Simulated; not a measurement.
# Fe2S2F2, a composed functional: a self-consistent calculation at fixed positions

Program: an electronic-structure code (development build), plane waves with its own PAW datasets. The cell is a known structure type with other elements put in, at an estimated volume. It was generated, and needn't be a real material.

## Input

Lengths are in Å, energies in eV and positions fractional. Keys for the starting density, mixing and convergence are left out.

```yaml
crystal:
  lattice:
    - [3.819605, 0.0, 0.0]
    - [-1.909803, 3.307876, 0.0]
    - [-1.909803, 1.102622, 6.352491]
  atoms:
    - { symbol: Fe, position: [0.242, 0.758, 0.726] }
    - { symbol: Fe, position: [0.758, 0.242, 0.274] }
    - { symbol: S, position: [0.37, 0.63, 0.11] }
    - { symbol: S, position: [0.63, 0.37, 0.89] }
    - { symbol: F, position: [0.122, 0.878, 0.366] }
    - { symbol: F, position: [0.878, 0.122, 0.634] }
kpoints:
  mp_grid: { grid: [3, 3, 2], shift: [0, 0, 0] }
magnetization:
  spin_polarized: false
scf:
  occupations: { method: gaussian, width: 0.0135 }
hamiltonian:
  pseudopotentials: { kind: paw }
  xc: { preset: r2scan0, exx: 0.228 }
basis:
  ecutwfc: 500
```

## Result

The hybrid ran on the mesh above. Its free energy and density were then corrected to a 6×6×3 mesh, by adding the change that an r2SCAN run showed between the two meshes.

- Free energy: -12392.1960 eV per cell, -2065.3660 eV per atom (its zero depends on the PAW datasets)
- Valence electrons: 58
- k-points at the start of the run: 8
- Spin: not polarised

Electrons near each atom are the smooth valence density's integral over a sphere (radii in Å: Fe 1.40, S 1.32, F 0.96). The spheres may overlap, only waves up to 11 Å⁻¹ are summed, and the values aren't ionic charges.

| Atom | Electrons |
|---|---|
| Fe 1 | 15.32 |
| Fe 2 | 15.32 |
| S 3 | 5.37 |
| S 4 | 5.37 |
| F 5 | 6.74 |
| F 6 | 6.74 |

Long-wave Fourier components of the smooth valence density, as its integral over the cell times exp(-iG·r), in electrons:

| h k l | d, Å | Re | Im |
|---|---|---|---|
| 0 0 1 | 6.353 | -5.53 | 0.00 |
| 1 -1 -1 | 3.259 | 5.34 | 0.00 |
| 1 0 0 | 3.259 | 5.34 | 0.00 |
| 0 1 0 | 3.259 | 5.34 | 0.00 |
| 0 0 2 | 3.176 | -22.8 | 0.00 |
| 1 0 -1 | 3.125 | -23.0 | 0.00 |
| 1 -1 0 | 3.125 | -23.0 | 0.00 |
| 0 1 1 | 3.125 | -23.0 | 0.00 |
| 1 0 1 | 2.717 | 6.42 | 0.00 |
| 0 1 -1 | 2.717 | 6.42 | 0.00 |
| 1 -1 -2 | 2.717 | 6.45 | 0.00 |
| 1 -1 1 | 2.498 | -0.64 | 0.00 |
| 0 1 2 | 2.498 | -0.66 | 0.00 |
| 1 0 -2 | 2.498 | -0.66 | 0.00 |

This state isn't known to be the ground state.
